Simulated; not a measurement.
# NbTlS2, r2SCAN with spin-orbit coupling: a self-consistent calculation at fixed positions

Program: an electronic-structure code (development build), plane waves with its own PAW datasets. The cell is a known structure type with other elements put in, then strained and with its atoms displaced. It was generated, and needn't be a real material.

## Input

Lengths are in Å, energies in eV and positions fractional. Keys for the starting density, mixing and convergence are left out.

```yaml
crystal:
  lattice:
    - [1.855731, 3.112635, -0.016789]
    - [-1.758318, 3.056394, -0.038374]
    - [0.040328, -0.059502, 6.332744]
  atoms:
    - { symbol: Nb, position: [0.007808, 0.107872, 0.980944], spin: 1, spin_axis: [0.00637, -0.0094, 0.99994] }
    - { symbol: Tl, position: [0.089986, 0.959808, 0.482025] }
    - { symbol: S, position: [0.42524, 0.261288, 0.212115] }
    - { symbol: S, position: [0.599758, 0.622623, 0.750868] }
kpoints:
  mp_grid: { grid: [6, 6, 3], shift: [0.0, 0.5, 0.0] }
magnetization:
  noncollinear: true
  spin_orbit: true
scf:
  occupations: { method: cold, width: 0.0576 }
hamiltonian:
  pseudopotentials: { kind: paw_fr }
  xc: r2scan
basis:
  ecutwfc: 500
```

## Result

- Free energy: -17794.6399 eV per cell, -4448.6600 eV per atom (its zero depends on the PAW datasets)
- Energy extrapolated to zero smearing: -17794.6400 eV per cell
- Valence electrons: 38
- k-points at the start of the run: 108
- Spin: spinor wavefunctions
- Total spin moment of the cell: about (0.0, 0.0, 0.3) μB

Electrons near each atom are the smooth valence density's integral over a sphere (radii in Å: Nb 1.40, Tl 1.40, S 1.32). The spheres may overlap, only waves up to 11 Å⁻¹ are summed, and the values aren't ionic charges. The spin moments are the program's own, under a smooth weight round each atom that overlaps its neighbours', so an atom can show some of a neighbour's spin and they needn't add up to the total.

| Atom | Electrons | Spin moment (x, y, z), μB |
|---|---|---|
| Nb 1 | 11.63 | 0.00, 0.00, 0.14 |
| Tl 2 | 11.58 | 0.00, 0.00, 0.01 |
| S 3 | 5.69 | 0.00, 0.00, 0.02 |
| S 4 | 5.80 | 0.00, 0.00, 0.03 |

Long-wave Fourier components of the smooth valence density, as its integral over the cell times exp(-iG·r), in electrons:

| h k l | d, Å | Re | Im |
|---|---|---|---|
| 0 0 1 | 6.332 | 1.15 | 0.21 |
| 0 0 2 | 3.166 | 8.62 | 2.04 |
| 1 0 0 | 3.161 | 8.45 | -3.84 |
| 1 1 0 | 3.083 | 11.4 | -7.03 |
| 0 1 0 | 3.075 | 10.1 | -3.48 |
| 1 0 1 | 2.830 | -2.52 | 3.14 |
| 1 0 -1 | 2.826 | 3.10 | 2.61 |
| 1 1 -1 | 2.792 | -6.34 | -2.91 |
| 0 1 -1 | 2.788 | 1.82 | -4.42 |
| 1 1 1 | 2.752 | 2.91 | -0.59 |
| 0 1 1 | 2.744 | -4.51 | -7.54 |
| 1 0 2 | 2.239 | 10.7 | -0.42 |
| 1 0 -2 | 2.235 | 9.92 | -5.35 |
| 1 1 -2 | 2.229 | 6.16 | -6.18 |

This state isn't known to be the ground state.
